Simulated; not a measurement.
# Ir8CoO3Ca2, a composed functional: a self-consistent calculation at fixed positions

Program: an electronic-structure code (development build), plane waves with its own PAW datasets. The cell is a stack of two films. It was generated, and needn't be a real material.

## Input

Lengths are in Å, energies in eV and positions fractional. Keys for the starting density, mixing and convergence are left out.

```yaml
crystal:
  lattice:
    - [3.934121, -0.047929, 0.007105]
    - [-0.062036, -3.086606, 0.012279]
    - [0.037969, -0.08407, 21.175188]
  atoms:
    - { symbol: Ir, position: [0.268081, 0.302637, 0.040803] }
    - { symbol: Ir, position: [0.281835, 0.828697, 0.159314] }
    - { symbol: Ir, position: [0.271336, 0.331748, 0.277148] }
    - { symbol: Ir, position: [0.302368, 0.79143, 0.399648] }
    - { symbol: Ir, position: [0.778505, 0.831187, 0.075146] }
    - { symbol: Ir, position: [0.786298, 0.308568, 0.194319] }
    - { symbol: Ir, position: [0.791959, 0.824961, 0.31839] }
    - { symbol: Ir, position: [0.784016, 0.301036, 0.439651] }
    - { symbol: Co, position: [0.869263, 0.381087, 0.753155] }
    - { symbol: O, position: [0.410941, 0.894145, 0.754992] }
    - { symbol: O, position: [0.766881, 0.453885, 0.665437] }
    - { symbol: Ca, position: [0.322191, 0.897935, 0.641719] }
    - { symbol: Ca, position: [0.328936, 0.934199, 0.864887] }
    - { symbol: O, position: [0.814529, 0.455413, 0.833443] }
kpoints:
  mp_grid: { grid: [5, 6, 1], shift: [0.0, 0.0, 0.0] }
magnetization:
  spin_polarized: false
scf:
  occupations: { method: fermi_dirac, width: 0.0224 }
  lower_state_search: "off"
hamiltonian:
  pseudopotentials: { kind: paw }
  xc: { exchange: slater, correlation: vwn5 }
basis:
  ecutwfc: 420
```

## Result

- Free energy: -103581.3123 eV per cell, -7398.6652 eV per atom (its zero depends on the PAW datasets)
- Energy extrapolated to zero smearing: -103581.2805 eV per cell
- Valence electrons: 191
- k-points at the start of the run: 16
- Spin: not polarised

Electrons near each atom are the smooth valence density's integral over a sphere (radii in Å: Ir 1.40, Co 1.39, O 0.95, Ca 1.40). The spheres may overlap, only waves up to 11 Å⁻¹ are summed, and the values aren't ionic charges.

| Atom | Electrons |
|---|---|
| Ir 1 | 15.87 |
| Ir 2 | 16.10 |
| Ir 3 | 16.04 |
| Ir 4 | 15.99 |
| Ir 5 | 16.03 |
| Ir 6 | 16.08 |
| Ir 7 | 16.03 |
| Ir 8 | 15.77 |
| Co 9 | 16.95 |
| O 10 | 5.41 |
| O 11 | 5.56 |
| Ca 12 | 8.47 |
| Ca 13 | 8.43 |
| O 14 | 5.62 |

Long-wave Fourier components of the smooth valence density, as its integral over the cell times exp(-iG·r), in electrons:

| h k l | d, Å | Re | Im |
|---|---|---|---|
| 0 0 1 | 21.175 | 7.81 | -41.6 |
| 0 0 2 | 10.587 | -36.0 | -0.84 |
| 0 0 3 | 7.058 | 4.62 | -43.9 |
| 0 0 4 | 5.294 | -5.41 | -2.06 |
| 0 0 5 | 4.235 | 8.36 | -23.2 |
| 1 0 0 | 3.934 | 2.92 | 5.31 |
| 1 0 1 | 3.871 | -6.47 | -6.66 |
| 1 0 -1 | 3.865 | 7.49 | -9.79 |
| 1 0 2 | 3.692 | -7.43 | -8.52 |
| 1 0 -2 | 3.683 | -4.82 | -9.19 |
| 0 0 6 | 3.529 | -8.33 | -1.83 |
| 1 0 3 | 3.442 | 13.0 | -14.6 |
| 1 0 -3 | 3.431 | -17.3 | -1.72 |
| 1 0 4 | 3.163 | 9.25 | 7.49 |

This state isn't known to be the ground state.
